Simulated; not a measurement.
# Li2Cs4P2H8, r2SCAN: a self-consistent calculation at fixed positions

Program: an electronic-structure code (development build), plane waves with its own PAW datasets. The cell is a known structure type with other elements put in, then strained and with its atoms displaced. It was generated, and needn't be a real material.

## Input

Lengths are in Å, energies in eV and positions fractional. Keys for the starting density, mixing and convergence are left out.

```yaml
crystal:
  lattice:
    - [5.783054, 0.015185, -0.022935]
    - [2.876203, -5.817955, -0.007685]
    - [0.03158, 0.005161, -8.029743]
  atoms:
    - { symbol: Li, position: [0.679939, 0.596782, 0.973933] }
    - { symbol: Li, position: [0.292608, 0.417335, 0.475475] }
    - { symbol: Cs, position: [0.104461, 0.798202, 0.219581] }
    - { symbol: Cs, position: [0.890483, 0.207986, 0.699777] }
    - { symbol: Cs, position: [0.448004, 0.117957, 0.05364] }
    - { symbol: Cs, position: [0.573097, 0.877946, 0.555799] }
    - { symbol: P, position: [0.183341, 0.625835, 0.755599] }
    - { symbol: P, position: [0.835904, 0.390997, 0.244244] }
    - { symbol: H, position: [0.118858, 0.742383, 0.58501] }
    - { symbol: H, position: [0.863721, 0.269334, 0.094796] }
    - { symbol: H, position: [0.34243, 0.352957, 0.723358] }
    - { symbol: H, position: [0.676807, 0.656183, 0.235409] }
    - { symbol: H, position: [0.37265, 0.680143, 0.857757] }
    - { symbol: H, position: [0.631873, 0.30711, 0.362213] }
    - { symbol: H, position: [0.92985, 0.677397, 0.862323] }
    - { symbol: H, position: [0.054507, 0.306777, 0.370547] }
kpoints:
  mp_grid: { grid: [4, 3, 3], shift: [0.5, 0.5, 0.0] }
magnetization:
  spin_polarized: false
scf:
  occupations: { method: fermi_dirac, width: 0.1337 }
  lower_state_search: "off"
hamiltonian:
  pseudopotentials: { kind: paw }
  xc: r2scan
basis:
  ecutwfc: 500
```

## Result

- Free energy: -24792.8842 eV per cell, -1549.5553 eV per atom (its zero depends on the PAW datasets)
- Energy extrapolated to zero smearing: -24792.6553 eV per cell
- Valence electrons: 60
- k-points at the start of the run: 18
- Spin: not polarised

Electrons near each atom are the smooth valence density's integral over a sphere (radii in Å: Li 1.40, Cs 1.40, P 1.39, H 0.66). The spheres may overlap, only waves up to 11 Å⁻¹ are summed, and the values aren't ionic charges.

| Atom | Electrons |
|---|---|
| Li 1 | 2.84 |
| Li 2 | 2.81 |
| Cs 3 | 6.73 |
| Cs 4 | 6.73 |
| Cs 5 | 6.73 |
| Cs 6 | 6.73 |
| P 7 | 4.96 |
| P 8 | 5.06 |
| H 9 | 0.70 |
| H 10 | 0.76 |
| H 11 | 0.66 |
| H 12 | 0.68 |
| H 13 | 0.69 |
| H 14 | 0.62 |
| H 15 | 0.66 |
| H 16 | 0.69 |

Long-wave Fourier components of the smooth valence density, as its integral over the cell times exp(-iG·r), in electrons:

| h k l | d, Å | Re | Im |
|---|---|---|---|
| 0 0 1 | 8.030 | -0.75 | -0.12 |
| 0 1 0 | 5.825 | 0.46 | 0.48 |
| 1 0 0 | 5.191 | 0.63 | 0.78 |
| 1 1 0 | 5.169 | 0.07 | 0.41 |
| 0 1 -1 | 4.718 | -1.08 | -0.93 |
| 0 1 1 | 4.712 | 0.60 | -1.05 |
| 1 0 1 | 4.375 | -1.24 | -0.93 |
| 1 1 1 | 4.359 | -1.04 | 0.07 |
| 1 0 -1 | 4.344 | -0.78 | 0.46 |
| 1 1 -1 | 4.334 | 0.61 | -0.90 |
| 0 0 2 | 4.015 | -3.61 | -7.79 |
| 0 1 -2 | 3.308 | 4.10 | 5.38 |
| 0 1 2 | 3.304 | 2.09 | -6.30 |
| 1 -1 0 | 3.232 | -6.39 | 0.34 |

This state isn't known to be the ground state.
